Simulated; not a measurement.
# GaMn3C, HSE06: a self-consistent calculation at fixed positions

Program: an electronic-structure code (development build), plane waves with its own PAW datasets. The cell is strained, with displaced atoms. It was generated, and needn't be a real material.

## Input

Lengths are in Å, energies in eV and positions fractional. Keys for the starting density, mixing and convergence are left out.

```yaml
crystal:
  lattice:
    - [3.773522, 0.013422, 0.04367]
    - [0.013422, 3.824056, -0.014524]
    - [0.04367, -0.014524, 3.795934]
  atoms:
    - { symbol: Ga, position: [0.002071, 0.031704, 0.981075] }
    - { symbol: Mn, position: [0.986426, 0.477765, 0.487921] }
    - { symbol: Mn, position: [0.486485, 0.962197, 0.467919] }
    - { symbol: Mn, position: [0.483391, 0.483989, 0.002757] }
    - { symbol: C, position: [0.499131, 0.515995, 0.442011] }
kpoints:
  mp_grid: { grid: [3, 3, 3], shift: [0, 0, 0] }
magnetization:
  spin_polarized: false
scf:
  occupations: { method: cold, width: 0.1682 }
hamiltonian:
  pseudopotentials: { kind: paw }
  xc: hse06
basis:
  ecutwfc: 420
```

## Result

The hybrid ran on the mesh above. Its free energy and density were then corrected to a 5×5×5 mesh, by adding the change that a PBE run showed between the two meshes.

- Free energy: -15722.5538 eV per cell, -3144.5108 eV per atom (its zero depends on the PAW datasets)
- Valence electrons: 62
- k-points at the start of the run: 14
- Spin: not polarised

Electrons near each atom are the smooth valence density's integral over a sphere (radii in Å: Ga 1.40, Mn 1.40, C 1.06). The spheres may overlap, only waves up to 11 Å⁻¹ are summed, and the values aren't ionic charges.

| Atom | Electrons |
|---|---|
| Ga 1 | 12.29 |
| Mn 2 | 15.33 |
| Mn 3 | 15.45 |
| Mn 4 | 15.53 |
| C 5 | 4.69 |

Long-wave Fourier components of the smooth valence density, as its integral over the cell times exp(-iG·r), in electrons:

| h k l | d, Å | Re | Im |
|---|---|---|---|
| 0 1 0 | 3.824 | -4.84 | -1.77 |
| 0 0 1 | 3.795 | -4.08 | -3.30 |
| 1 0 0 | 3.773 | -4.40 | -1.38 |
| 1 0 1 | 2.707 | 0.47 | 2.05 |
| 0 1 -1 | 2.704 | 0.29 | -4.60 |
| 1 1 0 | 2.695 | 1.26 | -5.35 |
| 0 1 1 | 2.683 | 1.52 | -3.01 |
| 1 -1 0 | 2.676 | 0.88 | 3.88 |
| 1 0 -1 | 2.645 | 0.68 | -4.27 |
| 1 -1 1 | 2.210 | 30.3 | 1.96 |
| 1 1 1 | 2.209 | 28.9 | 6.96 |
| 1 1 -1 | 2.186 | 29.6 | 2.30 |
| 1 -1 -1 | 2.165 | 29.4 | -2.78 |
| 0 2 0 | 1.912 | 27.3 | 3.81 |

This state isn't known to be the ground state.
